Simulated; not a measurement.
# Mn3Rh3As3, r2SCAN: a self-consistent calculation at fixed positions

Program: an electronic-structure code (development build), plane waves with its own PAW datasets. The cell matches entry 1008986 of the Crystallography Open Database, at 1.005 times its volume per atom.

## Input

Lengths are in Å, energies in eV and positions fractional. Keys for the starting density, mixing and convergence are left out.

```yaml
crystal:
  lattice:
    - [6.49279718, 0.0, 0.0]
    - [-3.24639859, 5.62293064, 0.0]
    - [0.0, 0.0, 3.72018647]
  atoms:
    - { symbol: Mn, position: [0.58, 0.0, 0.5] }
    - { symbol: Mn, position: [0.42, 0.42, 0.5] }
    - { symbol: Mn, position: [0.0, 0.58, 0.5] }
    - { symbol: Rh, position: [0.255, 0.0, 0.0] }
    - { symbol: Rh, position: [0.745, 0.745, 0.0] }
    - { symbol: Rh, position: [0.0, 0.255, 0.0] }
    - { symbol: As, position: [0.0, 0.0, 0.5] }
    - { symbol: As, position: [0.3333, 0.6667, 0.0] }
    - { symbol: As, position: [0.6667, 0.3333, 0.0] }
kpoints:
  mp_grid: { grid: [3, 3, 5], shift: [0.0, 0.0, 0.5] }
magnetization:
  spin_polarized: false
scf:
  occupations: { method: fermi_dirac, width: 0.0321 }
  lower_state_search: "off"
hamiltonian:
  pseudopotentials: { kind: paw }
  xc: r2scan
basis:
  ecutwfc: 500
```

## Result

- Free energy: -45549.0704 eV per cell, -5061.0078 eV per atom (its zero depends on the PAW datasets)
- Energy extrapolated to zero smearing: -45549.0470 eV per cell
- Valence electrons: 141
- k-points at the start of the run: 12
- Spin: not polarised

Electrons near each atom are the smooth valence density's integral over a sphere (radii in Å: Mn 1.40, Rh 1.40, As 1.40). The spheres may overlap, only waves up to 11 Å⁻¹ are summed, and the values aren't ionic charges.

| Atom | Electrons |
|---|---|
| Mn 1 | 14.25 |
| Mn 2 | 14.25 |
| Mn 3 | 14.25 |
| Rh 4 | 16.48 |
| Rh 5 | 16.48 |
| Rh 6 | 16.48 |
| As 7 | 14.55 |
| As 8 | 14.43 |
| As 9 | 14.43 |

Long-wave Fourier components of the smooth valence density, as its integral over the cell times exp(-iG·r), in electrons:

| h k l | d, Å | Re | Im |
|---|---|---|---|
| 0 1 0 | 5.623 | 3.80 | 0.00 |
| 1 0 0 | 5.623 | 3.80 | 0.00 |
| 1 -1 0 | 5.623 | 3.78 | 0.00 |
| 0 0 1 | 3.720 | 13.8 | 0.00 |
| 1 1 0 | 3.246 | 6.15 | -3.89 |
| 1 -2 0 | 3.246 | 6.15 | -3.89 |
| 2 -1 0 | 3.246 | 6.15 | 3.89 |
| 0 1 1 | 3.103 | -2.20 | 0.00 |
| 0 1 -1 | 3.103 | -2.20 | 0.00 |
| 1 0 1 | 3.103 | -2.20 | 0.00 |
| 1 0 -1 | 3.103 | -2.20 | 0.00 |
| 1 -1 1 | 3.103 | -2.21 | 0.00 |
| 1 -1 -1 | 3.103 | -2.21 | 0.00 |
| 0 2 0 | 2.812 | 10.5 | 0.00 |

This state isn't known to be the ground state.
